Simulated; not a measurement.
# GeFeO3, a composed functional: a self-consistent calculation at fixed positions

Program: an electronic-structure code (development build), plane waves with its own PAW datasets. The cell is a known structure type with other elements put in, at an estimated volume. It was generated, and needn't be a real material.

## Input

Lengths are in Å, energies in eV and positions fractional. Keys for the starting density, mixing and convergence are left out.

```yaml
crystal:
  lattice:
    - [3.613897, 0.0, 0.0]
    - [0.0, 3.613897, 0.0]
    - [0.0, 0.0, 3.781085]
  atoms:
    - { symbol: Ge, position: [0.0, 0.0, 0.0] }
    - { symbol: Fe, position: [0.5, 0.5, 0.5325], spin: 4.0 }
    - { symbol: O, position: [0.5, 0.5, 0.096] }
    - { symbol: O, position: [0.5, 0.0, 0.596] }
    - { symbol: O, position: [0.0, 0.5, 0.596] }
kpoints:
  mp_grid: { grid: [5, 5, 5], shift: [0, 0, 0] }
magnetization:
  spin_polarized: true
scf:
  occupations: { method: cold, width: 0.0283 }
hamiltonian:
  pseudopotentials: { kind: paw }
  xc:
    exchange: pbe
    correlation: pbe
    exx: { coeff: 0.253, omega: 0.259 }
basis:
  ecutwfc: 420
```

## Result

- Free energy: -10472.5447 eV per cell, -2094.5089 eV per atom (its zero depends on the PAW datasets)
- Energy extrapolated to zero smearing: -10472.5446 eV per cell
- Valence electrons: 48
- k-points at the start of the run: 18
- Spin: collinear
- Total spin moment of the cell: about 4.0 μB

Electrons near each atom are the smooth valence density's integral over a sphere (radii in Å: Ge 1.40, Fe 1.40, O 0.95). The spheres may overlap, only waves up to 11 Å⁻¹ are summed, and the values aren't ionic charges. The spin moments are the program's own, from other spheres that don't overlap.

| Atom | Electrons | Spin moment, μB |
|---|---|---|
| Ge 1 | 12.38 | 0.02 |
| Fe 2 | 17.94 | 3.05 |
| O 3 | 5.83 | 0.19 |
| O 4 | 5.80 | 0.07 |
| O 5 | 5.80 | 0.07 |

Long-wave Fourier components of the smooth valence density, as the integral over the cell of the density times exp(-iG·r), in electrons:

| h k l | d, Å | Re | Im |
|---|---|---|---|
| 0 0 1 | 3.781 | -5.69 | 5.29 |
| 0 1 0 | 3.614 | -6.69 | 0.00 |
| 1 0 0 | 3.614 | -6.69 | 0.00 |
| 0 1 1 | 2.612 | 15.5 | 0.21 |
| 0 1 -1 | 2.612 | 15.5 | -0.21 |
| 1 0 1 | 2.612 | 15.5 | 0.21 |
| 1 0 -1 | 2.612 | 15.5 | -0.21 |
| 1 1 0 | 2.555 | 14.8 | 0.00 |
| 1 -1 0 | 2.555 | 14.8 | 0.00 |
| 1 1 1 | 2.117 | 7.18 | -3.88 |
| 1 1 -1 | 2.117 | 7.18 | 3.88 |
| 1 -1 1 | 2.117 | 7.18 | -3.88 |
| 1 -1 -1 | 2.117 | 7.18 | 3.88 |
| 0 0 2 | 1.891 | 17.1 | -11.0 |

This state isn't known to be the ground state. A hybrid can settle in a wrong state on a partly filled d or f shell, so these values are doubtful.
